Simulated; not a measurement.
# CaVO3, r2SCAN with spin-orbit coupling: a self-consistent calculation at fixed positions

Program: an electronic-structure code (development build), plane waves with its own PAW datasets. The cell is a known structure type with other elements put in, at an estimated volume. It was generated, and needn't be a real material.

## Input

Lengths are in Å, energies in eV and positions fractional. Keys for the starting density, mixing and convergence are left out.

```yaml
crystal:
  lattice:
    - [3.804575, 0.0, 0.0]
    - [0.0, 3.804575, 0.0]
    - [0.0, 0.0, 3.804575]
  atoms:
    - { symbol: Ca, position: [0.0, 0.0, 0.0] }
    - { symbol: V, position: [0.5, 0.5, 0.5], spin: 2, spin_axis: [0.0, 0.0, 1.0] }
    - { symbol: O, position: [0.5, 0.5, 0.0] }
    - { symbol: O, position: [0.0, 0.5, 0.5] }
    - { symbol: O, position: [0.5, 0.0, 0.5] }
kpoints:
  mp_grid: { grid: [5, 5, 5], shift: [0.0, 0.0, 0.0] }
magnetization:
  noncollinear: true
  spin_orbit: true
scf:
  occupations: { method: fermi_dirac }
hamiltonian:
  pseudopotentials: { kind: paw_fr }
  xc: r2scan
basis:
  ecutwfc: 500
```

## Result

- Free energy: -6450.1016 eV per cell, -1290.0203 eV per atom (its zero depends on the PAW datasets)
- Energy extrapolated to zero smearing: -6450.0848 eV per cell
- Valence electrons: 41
- k-points at the start of the run: 18
- Spin: spinor wavefunctions
- Total spin moment of the cell: about (0.0, 0.0, 1.0) μB

Electrons near each atom are the smooth valence density's integral over a sphere (radii in Å: Ca 1.40, V 1.40, O 0.95). The spheres may overlap, only waves up to 11 Å⁻¹ are summed, and the values aren't ionic charges. The spin moments are the program's own, under a smooth weight round each atom that overlaps its neighbours', so an atom can show some of a neighbour's spin and they needn't add up to the total.

| Atom | Electrons | Spin moment (x, y, z), μB |
|---|---|---|
| Ca 1 | 8.35 | 0.00, 0.00, 0.00 |
| V 2 | 13.64 | 0.00, 0.00, 0.89 |
| O 3 | 5.78 | 0.00, 0.00, 0.10 |
| O 4 | 5.78 | 0.00, 0.00, 0.10 |
| O 5 | 5.78 | 0.00, 0.00, 0.10 |

Long-wave Fourier components of the smooth valence density, as its integral over the cell times exp(-iG·r), in electrons:

| h k l | d, Å | Re | Im |
|---|---|---|---|
| 0 0 1 | 3.805 | -7.90 | 0.00 |
| 0 1 0 | 3.805 | -7.90 | 0.00 |
| 1 0 0 | 3.805 | -7.90 | 0.00 |
| 0 1 1 | 2.690 | 8.39 | 0.00 |
| 0 1 -1 | 2.690 | 8.39 | 0.00 |
| 1 0 1 | 2.690 | 8.39 | 0.00 |
| 1 0 -1 | 2.690 | 8.39 | 0.00 |
| 1 1 0 | 2.690 | 8.39 | 0.00 |
| 1 -1 0 | 2.690 | 8.39 | 0.00 |
| 1 1 1 | 2.197 | 8.14 | 0.00 |
| 1 1 -1 | 2.197 | 8.14 | 0.00 |
| 1 -1 1 | 2.197 | 8.14 | 0.00 |
| 1 -1 -1 | 2.197 | 8.14 | 0.00 |
| 0 0 2 | 1.902 | 17.1 | 0.00 |

This state isn't known to be the ground state.
